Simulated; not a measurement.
# Li2Nb2P6, PBE: a self-consistent calculation at fixed positions

Program: an electronic-structure code (development build), plane waves with its own PAW datasets. The cell is a known structure type with other elements put in, at an estimated volume. It was generated, and needn't be a real material.

## Input

Lengths are in Å, energies in eV and positions fractional. Keys for the starting density, mixing and convergence are left out.

```yaml
crystal:
  lattice:
    - [4.24106249, 0.0, 4.24106249]
    - [0.0, 4.24106249, 0.0]
    - [4.24106249, 0.0, -4.24106249]
  atoms:
    - { symbol: Li, position: [0.0, 0.0, 0.0] }
    - { symbol: Li, position: [0.5, 0.0, 0.5] }
    - { symbol: Nb, position: [0.0, 0.5, 0.5] }
    - { symbol: Nb, position: [0.5, 0.5, 0.0] }
    - { symbol: P, position: [0.25, 0.5, 0.25] }
    - { symbol: P, position: [0.75, 0.5, 0.75] }
    - { symbol: P, position: [0.25, 0.5, 0.75] }
    - { symbol: P, position: [0.75, 0.5, 0.25] }
    - { symbol: P, position: [0.0, 0.0, 0.5] }
    - { symbol: P, position: [0.5, 0.0, 0.0] }
kpoints:
  mp_grid: { grid: [3, 4, 3], shift: [0.0, 0.5, 0.0] }
magnetization:
  spin_polarized: false
scf:
  occupations: { method: cold, width: 0.0281 }
hamiltonian:
  pseudopotentials: { kind: paw }
  xc: pbe
total_charge: -1
basis:
  ecutwfc: 420
```

## Result

- Free energy: -14026.5837 eV per cell, -1402.6584 eV per atom (its zero depends on the PAW datasets)
- Energy extrapolated to zero smearing: -14026.5840 eV per cell
- Valence electrons: 63
- k-points at the start of the run: 6
- Spin: not polarised

Electrons near each atom are the smooth valence density's integral over a sphere (radii in Å: Li 1.40, Nb 1.40, P 1.39). The spheres may overlap, only waves up to 11 Å⁻¹ are summed, and the values aren't ionic charges.

| Atom | Electrons |
|---|---|
| Li 1 | 2.48 |
| Li 2 | 2.48 |
| Nb 3 | 13.46 |
| Nb 4 | 13.46 |
| P 5 | 5.31 |
| P 6 | 5.31 |
| P 7 | 5.31 |
| P 8 | 5.31 |
| P 9 | 5.35 |
| P 10 | 5.35 |

Long-wave Fourier components of the smooth valence density, as its integral over the cell times exp(-iG·r), in electrons:

| h k l | d, Å | Re | Im |
|---|---|---|---|
| 0 1 0 | 4.241 | -20.5 | 0.00 |
| 1 0 1 | 4.241 | -20.6 | 0.00 |
| 1 0 -1 | 4.241 | -20.6 | 0.00 |
| 0 0 2 | 2.999 | 13.9 | 0.00 |
| 1 1 1 | 2.999 | 13.8 | 0.00 |
| 1 1 -1 | 2.999 | 13.8 | 0.00 |
| 1 -1 1 | 2.999 | 13.8 | 0.00 |
| 1 -1 -1 | 2.999 | 13.8 | 0.00 |
| 2 0 0 | 2.999 | 13.9 | 0.00 |
| 0 1 2 | 2.449 | -1.44 | 0.00 |
| 0 1 -2 | 2.449 | -1.44 | 0.00 |
| 2 1 0 | 2.449 | -1.44 | 0.00 |
| 2 -1 0 | 2.449 | -1.44 | 0.00 |
| 0 2 0 | 2.120 | 14.5 | 0.00 |

This state isn't known to be the ground state.
